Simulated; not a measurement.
# Nb6In2, PBE: a self-consistent calculation at fixed positions

Program: an electronic-structure code (development build), plane waves with its own PAW datasets. The cell is strained, with displaced atoms. It was generated, and needn't be a real material.

## Input

Lengths are in Å, energies in eV and positions fractional. Keys for the starting density, mixing and convergence are left out.

```yaml
crystal:
  lattice:
    - [5.297477, 0.00224, -0.002351]
    - [0.00224, 5.301149, -0.005425]
    - [-0.002351, -0.005425, 5.299395]
  atoms:
    - { symbol: Nb, position: [0.261498, 0.012614, 0.488759] }
    - { symbol: Nb, position: [0.501458, 0.749748, 0.994013] }
    - { symbol: Nb, position: [0.742052, 0.018001, 0.491414] }
    - { symbol: Nb, position: [0.507077, 0.252404, 0.990318] }
    - { symbol: Nb, position: [0.007973, 0.508891, 0.761819] }
    - { symbol: Nb, position: [0.999883, 0.515009, 0.245311] }
    - { symbol: In, position: [0.994154, 0.00061, 0.005273] }
    - { symbol: In, position: [0.495949, 0.499545, 0.499137] }
kpoints:
  mp_grid: { grid: [4, 4, 4], shift: [0.0, 0.5, 0.5] }
magnetization:
  spin_polarized: false
scf:
  occupations: { method: fermi_dirac }
  lower_state_search: "off"
hamiltonian:
  pseudopotentials: { kind: paw }
  xc: pbe
basis:
  ecutwfc: 420
```

## Result

- Free energy: -38509.2137 eV per cell, -4813.6517 eV per atom (its zero depends on the PAW datasets)
- Energy extrapolated to zero smearing: -38509.0274 eV per cell
- Valence electrons: 104
- k-points at the start of the run: 32
- Spin: not polarised

Electrons near each atom are the smooth valence density's integral over a sphere (radii in Å: Nb 1.40, In 1.40). The spheres may overlap, only waves up to 11 Å⁻¹ are summed, and the values aren't ionic charges.

| Atom | Electrons |
|---|---|
| Nb 1 | 11.42 |
| Nb 2 | 11.42 |
| Nb 3 | 11.43 |
| Nb 4 | 11.43 |
| Nb 5 | 11.42 |
| Nb 6 | 11.43 |
| In 7 | 11.85 |
| In 8 | 11.86 |

Long-wave Fourier components of the smooth valence density, as its integral over the cell times exp(-iG·r), in electrons:

| h k l | d, Å | Re | Im |
|---|---|---|---|
| 0 1 0 | 5.301 | -0.23 | -0.51 |
| 0 0 1 | 5.299 | 1.11 | -0.71 |
| 1 0 0 | 5.298 | -1.29 | 0.18 |
| 0 1 -1 | 3.752 | -0.21 | 3.01 |
| 1 1 0 | 3.749 | 0.89 | 2.31 |
| 1 0 -1 | 3.748 | 2.80 | 2.01 |
| 1 -1 0 | 3.746 | -0.34 | -0.39 |
| 1 0 1 | 3.745 | 3.36 | -0.08 |
| 0 1 1 | 3.744 | 0.65 | 0.37 |
| 1 1 -1 | 3.063 | 0.61 | 0.21 |
| 1 -1 1 | 3.060 | -0.35 | -0.05 |
| 1 -1 -1 | 3.058 | 0.80 | 0.47 |
| 1 1 1 | 3.057 | -0.09 | -0.18 |
| 0 2 0 | 2.651 | 24.8 | -3.84 |

This state isn't known to be the ground state.
